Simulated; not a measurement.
# Ta2O5, a composed functional: a self-consistent calculation at fixed positions

Program: an electronic-structure code (development build), plane waves with its own PAW datasets. The cell is strained, with displaced atoms. It was generated, and needn't be a real material.

## Input

Lengths are in Å, energies in eV and positions fractional. Keys for the starting density, mixing and convergence are left out.

```yaml
crystal:
  lattice:
    - [2.63973663, 2.34687754, 0.01727458]
    - [2.63547853, -2.34214272, 0.0438914]
    - [1.78062776, 0.03315303, -5.56209057]
  atoms:
    - { symbol: Ta, position: [0.2340819, 0.22102342, 0.73265705] }
    - { symbol: Ta, position: [0.76738104, 0.77793137, 0.27368431] }
    - { symbol: O, position: [0.36161554, 0.02539642, 0.06961276] }
    - { symbol: O, position: [0.97930545, 0.64354366, 0.9400947] }
    - { symbol: O, position: [0.76588901, 0.4179899, 0.67520596] }
    - { symbol: O, position: [0.59490901, 0.2274345, 0.33248786] }
    - { symbol: O, position: [0.19370707, 0.79396036, 0.48447601] }
kpoints:
  mp_grid: { grid: [3, 3, 2], shift: [0, 0, 0] }
magnetization:
  spin_polarized: false
scf:
  occupations: { method: fermi_dirac }
hamiltonian:
  pseudopotentials: { kind: paw }
  xc: { exchange: pbe, correlation: pbe, exx: { coeff: 0.248 } }
basis:
  ecutwfc: 420
```

## Result

The hybrid ran on the mesh above. Its free energy and density were then corrected to a 5×5×3 mesh, by adding the change that a PBE run showed between the two meshes.

- Free energy: -22698.8393 eV per cell, -3242.6913 eV per atom (its zero depends on the PAW datasets)
- Valence electrons: 56
- k-points at the start of the run: 10
- Spin: not polarised

Electrons near each atom are the smooth valence density's integral over a sphere (radii in Å: Ta 1.40, O 0.95). The spheres may overlap, only waves up to 11 Å⁻¹ are summed, and the values aren't ionic charges.

| Atom | Electrons |
|---|---|
| Ta 1 | 11.60 |
| Ta 2 | 12.03 |
| O 3 | 5.80 |
| O 4 | 5.79 |
| O 5 | 5.98 |
| O 6 | 6.06 |
| O 7 | 5.84 |

Long-wave Fourier components of the smooth valence density, as its integral over the cell times exp(-iG·r), in electrons:

| h k l | d, Å | Re | Im |
|---|---|---|---|
| 0 0 1 | 5.582 | -3.06 | -0.70 |
| 0 1 0 | 3.437 | 2.14 | 0.54 |
| 1 0 0 | 3.431 | 1.32 | -0.09 |
| 1 0 1 | 3.239 | 10.9 | 4.61 |
| 0 1 1 | 3.215 | 11.5 | -6.03 |
| 0 0 2 | 2.791 | -5.80 | 1.19 |
| 0 1 -1 | 2.704 | -6.85 | 7.95 |
| 1 0 -1 | 2.684 | -6.10 | -7.76 |
| 1 1 1 | 2.603 | -2.70 | -0.52 |
| 1 1 0 | 2.521 | -8.27 | 0.47 |
| 1 0 2 | 2.426 | -0.36 | -6.79 |
| 0 1 2 | 2.404 | -2.26 | 7.61 |
| 1 -1 0 | 2.344 | -2.32 | -14.4 |
| 1 1 2 | 2.224 | -3.32 | 1.74 |

This state isn't known to be the ground state.
